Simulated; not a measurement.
# Zn2FeCuS4, PBEsol with spin-orbit coupling: a self-consistent calculation at fixed positions

Program: an electronic-structure code (development build), plane waves with its own PAW datasets. The cell is a known structure type with other elements put in, at an estimated volume. It was generated, and needn't be a real material.

## Input

Lengths are in Å, energies in eV and positions fractional. Keys for the starting density, mixing and convergence are left out.

```yaml
crystal:
  lattice:
    - [0.0, 5.305409, 0.0]
    - [5.305409, 0.0, 0.0]
    - [2.652704, 2.652704, -5.237194]
  atoms:
    - { symbol: Zn, position: [0.75, 0.25, 0.5] }
    - { symbol: Zn, position: [0.25, 0.75, 0.5] }
    - { symbol: Fe, position: [0.0, 0.0, 0.0], spin: 4, spin_axis: [0.41177, 0.41177, -0.81295] }
    - { symbol: Cu, position: [0.5, 0.5, 0.0], spin: 1, spin_axis: [0.41177, 0.41177, -0.81295] }
    - { symbol: S, position: [0.62745, 0.62745, 0.25288] }
    - { symbol: S, position: [0.37255, 0.88033, 0.74712] }
    - { symbol: S, position: [0.11967, 0.11967, 0.25288] }
    - { symbol: S, position: [0.88033, 0.37255, 0.74712] }
kpoints:
  mp_grid: { grid: [4, 4, 4], shift: [0.0, 0.0, 0.5] }
magnetization:
  noncollinear: true
  spin_orbit: true
scf:
  occupations: { method: fermi_dirac }
hamiltonian:
  pseudopotentials: { kind: paw_fr }
  xc: pbesol
basis:
  ecutwfc: 420
```

## Result

- Free energy: -21143.8120 eV per cell, -2642.9765 eV per atom (its zero depends on the PAW datasets)
- Energy extrapolated to zero smearing: -21143.7583 eV per cell
- Valence electrons: 83
- k-points at the start of the run: 32
- Spin: spinor wavefunctions
- Total spin moment of the cell: about (0.3, 0.3, -4.3) μB

Electrons near each atom are the smooth valence density's integral over a sphere (radii in Å: Zn 1.40, Fe 1.40, Cu 1.40, S 1.32). The spheres may overlap, only waves up to 11 Å⁻¹ are summed, and the values aren't ionic charges. The spin moments are the program's own, under a smooth weight round each atom that overlaps its neighbours', so an atom can show some of a neighbour's spin and they needn't add up to the total.

| Atom | Electrons | Spin moment (x, y, z), μB |
|---|---|---|
| Zn 1 | 11.71 | 0.00, 0.00, -0.05 |
| Zn 2 | 11.71 | 0.00, 0.00, -0.05 |
| Fe 3 | 15.71 | 0.23, 0.23, -3.13 |
| Cu 4 | 18.75 | 0.01, 0.01, -0.12 |
| S 5 | 5.47 | 0.01, 0.01, -0.14 |
| S 6 | 5.47 | 0.01, 0.01, -0.14 |
| S 7 | 5.47 | 0.01, 0.01, -0.14 |
| S 8 | 5.47 | 0.01, 0.01, -0.14 |

Long-wave Fourier components of the smooth valence density, as its integral over the cell times exp(-iG·r), in electrons:

| h k l | d, Å | Re | Im |
|---|---|---|---|
| 0 0 1 | 5.237 | 10.0 | 0.00 |
| 0 1 0 | 4.733 | -2.92 | 0.00 |
| 1 0 0 | 4.733 | -2.92 | 0.00 |
| 0 1 1 | 4.733 | -2.92 | 0.00 |
| 1 0 1 | 4.733 | -2.92 | 0.00 |
| 1 -1 0 | 3.752 | 9.78 | 0.00 |
| 1 1 1 | 3.752 | 9.78 | 0.00 |
| 1 1 0 | 3.050 | 43.0 | -10.8 |
| 1 -1 1 | 3.050 | 43.0 | -10.8 |
| 1 -1 -1 | 3.050 | 43.0 | 10.8 |
| 1 1 2 | 3.050 | 43.0 | 10.8 |
| 0 1 -1 | 2.917 | -3.42 | 0.00 |
| 1 0 -1 | 2.917 | -3.42 | 0.00 |
| 0 1 2 | 2.917 | -3.42 | 0.00 |

This state isn't known to be the ground state.
